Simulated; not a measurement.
# ZrF6Cs2, revPBE0: a self-consistent calculation at fixed positions

Program: an electronic-structure code (development build), plane waves with its own PAW datasets. The cell matches entry 1534287 of the Crystallography Open Database, at 0.973 times its volume per atom.

## Input

Lengths are in Å, energies in eV and positions fractional. Keys for the starting density, mixing and convergence are left out.

```yaml
crystal:
  lattice:
    - [3.17538, 5.499916, 0.0]
    - [-3.17538, 5.499916, 0.0]
    - [0.0, 0.0, 4.963698]
  atoms:
    - { symbol: Zr, position: [0.0, 0.0, 0.0] }
    - { symbol: F, position: [0.16, 0.68, 0.198] }
    - { symbol: F, position: [0.16, 0.16, 0.198] }
    - { symbol: F, position: [0.68, 0.16, 0.198] }
    - { symbol: F, position: [0.84, 0.32, 0.802] }
    - { symbol: F, position: [0.32, 0.84, 0.802] }
    - { symbol: F, position: [0.84, 0.84, 0.802] }
    - { symbol: Cs, position: [0.3333, 0.3334, 0.692] }
    - { symbol: Cs, position: [0.6667, 0.6666, 0.308] }
kpoints:
  mp_grid: { grid: [2, 2, 3], shift: [0, 0, 0] }
magnetization:
  spin_polarized: false
scf:
  occupations: { method: fermi_dirac }
hamiltonian:
  pseudopotentials: { kind: paw }
  xc: revpbe0
basis:
  ecutwfc: 420
```

## Result

The hybrid ran on the mesh above. Its free energy and density were then corrected to a 4×4×4 mesh, by adding the change that a revPBE run showed between the two meshes.

- Free energy: -20419.7714 eV per cell, -2268.8635 eV per atom (its zero depends on the PAW datasets)
- Valence electrons: 72
- k-points at the start of the run: 6
- Spin: not polarised

Electrons near each atom are the smooth valence density's integral over a sphere (radii in Å: Zr 1.40, F 0.96, Cs 1.40). The spheres may overlap, only waves up to 11 Å⁻¹ are summed, and the values aren't ionic charges.

| Atom | Electrons |
|---|---|
| Zr 1 | 10.45 |
| F 2 | 6.78 |
| F 3 | 6.78 |
| F 4 | 6.78 |
| F 5 | 6.78 |
| F 6 | 6.78 |
| F 7 | 6.78 |
| Cs 8 | 6.72 |
| Cs 9 | 6.72 |

Long-wave Fourier components of the smooth valence density, as its integral over the cell times exp(-iG·r), in electrons:

| h k l | d, Å | Re | Im |
|---|---|---|---|
| 0 1 0 | 5.500 | 11.3 | 0.00 |
| 1 0 0 | 5.500 | 11.3 | 0.00 |
| 1 1 0 | 5.500 | 11.3 | 0.00 |
| 0 0 1 | 4.964 | 17.1 | 0.00 |
| 0 1 1 | 3.685 | 8.88 | 0.00 |
| 0 1 -1 | 3.685 | 13.2 | 0.00 |
| 1 0 1 | 3.685 | 8.88 | 0.00 |
| 1 0 -1 | 3.685 | 13.2 | 0.00 |
| 1 1 1 | 3.685 | 13.2 | 0.00 |
| 1 1 -1 | 3.685 | 8.88 | 0.00 |
| 1 2 0 | 3.175 | 1.52 | 0.00 |
| 1 -1 0 | 3.175 | 1.52 | 0.00 |
| 2 1 0 | 3.175 | 1.52 | 0.00 |
| 0 2 0 | 2.750 | -13.0 | 0.00 |

This state isn't known to be the ground state.
